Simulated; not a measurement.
# Re2Sm6N6O, PBE: a self-consistent calculation at fixed positions

Program: an electronic-structure code (development build), plane waves with its own PAW datasets. The cell is a known structure type with other elements put in, then strained and with its atoms displaced. It was generated, and needn't be a real material.

## Input

Lengths are in Å, energies in eV and positions fractional. Keys for the starting density, mixing and convergence are left out.

```yaml
crystal:
  lattice:
    - [4.636708, 2.65228, 3.29974]
    - [-4.524476, 2.594794, 3.185059]
    - [0.006332, -5.303226, 3.289444]
  atoms:
    - { symbol: Re, position: [0.384607, 0.368286, 0.379915] }
    - { symbol: Re, position: [0.612141, 0.626278, 0.628867] }
    - { symbol: Sm, position: [0.174931, 0.34947, 0.894767] }
    - { symbol: Sm, position: [0.915391, 0.214821, 0.338641] }
    - { symbol: Sm, position: [0.351313, 0.916913, 0.228061] }
    - { symbol: Sm, position: [0.777874, 0.663246, 0.112436] }
    - { symbol: Sm, position: [0.122668, 0.797828, 0.641479] }
    - { symbol: Sm, position: [0.624372, 0.096837, 0.833257] }
    - { symbol: "N", position: [0.530195, 0.270348, 0.149107] }
    - { symbol: "N", position: [0.149825, 0.498563, 0.295144] }
    - { symbol: "N", position: [0.282882, 0.159807, 0.548758] }
    - { symbol: "N", position: [0.461057, 0.738723, 0.858926] }
    - { symbol: "N", position: [0.824388, 0.503673, 0.725006] }
    - { symbol: "N", position: [0.74241, 0.860878, 0.451938] }
    - { symbol: O, position: [0.959182, 0.989942, 0.979039] }
kpoints:
  mp_grid: { grid: [3, 3, 3], shift: [0.5, 0.0, 0.5] }
magnetization:
  spin_polarized: false
scf:
  occupations: { method: fermi_dirac }
  lower_state_search: "off"
hamiltonian:
  pseudopotentials: { kind: paw }
  xc: pbe
basis:
  ecutwfc: 420
```

## Result

- Free energy: -74063.4145 eV per cell, -4937.5610 eV per atom (its zero depends on the PAW datasets)
- Energy extrapolated to zero smearing: -74061.4550 eV per cell
- Valence electrons: 162
- k-points at the start of the run: 14
- Spin: not polarised

Electrons near each atom are the smooth valence density's integral over a sphere (radii in Å: Re 1.40, Sm 1.40, N 1.02, O 0.95). The spheres may overlap, only waves up to 11 Å⁻¹ are summed, and the values aren't ionic charges.

| Atom | Electrons |
|---|---|
| Re 1 | 15.03 |
| Re 2 | 14.89 |
| Sm 3 | 13.78 |
| Sm 4 | 13.90 |
| Sm 5 | 13.88 |
| Sm 6 | 13.83 |
| Sm 7 | 13.81 |
| Sm 8 | 13.90 |
| N 9 | 5.01 |
| N 10 | 5.06 |
| N 11 | 5.02 |
| N 12 | 4.95 |
| N 13 | 5.18 |
| N 14 | 4.79 |
| O 15 | 5.59 |

Long-wave Fourier components of the smooth valence density, as its integral over the cell times exp(-iG·r), in electrons:

| h k l | d, Å | Re | Im |
|---|---|---|---|
| 1 0 0 | 6.226 | -7.16 | -1.16 |
| 0 0 1 | 6.192 | -3.87 | -1.93 |
| 0 1 0 | 6.057 | -1.79 | -0.85 |
| 1 0 -1 | 4.602 | 6.77 | 8.12 |
| 1 -1 0 | 4.579 | 11.4 | 1.11 |
| 0 1 -1 | 4.552 | 16.2 | -0.84 |
| 1 0 1 | 4.205 | -2.66 | 6.33 |
| 0 1 1 | 4.137 | -5.15 | -3.29 |
| 1 1 0 | 4.137 | -10.5 | -2.89 |
| 1 -1 1 | 3.692 | -6.08 | 2.61 |
| 1 -1 -1 | 3.672 | -6.83 | 5.30 |
| 1 1 -1 | 3.657 | -7.48 | 0.80 |
| 1 1 1 | 3.257 | -16.5 | 4.15 |
| 2 0 0 | 3.113 | -8.72 | -2.50 |

This state isn't known to be the ground state.
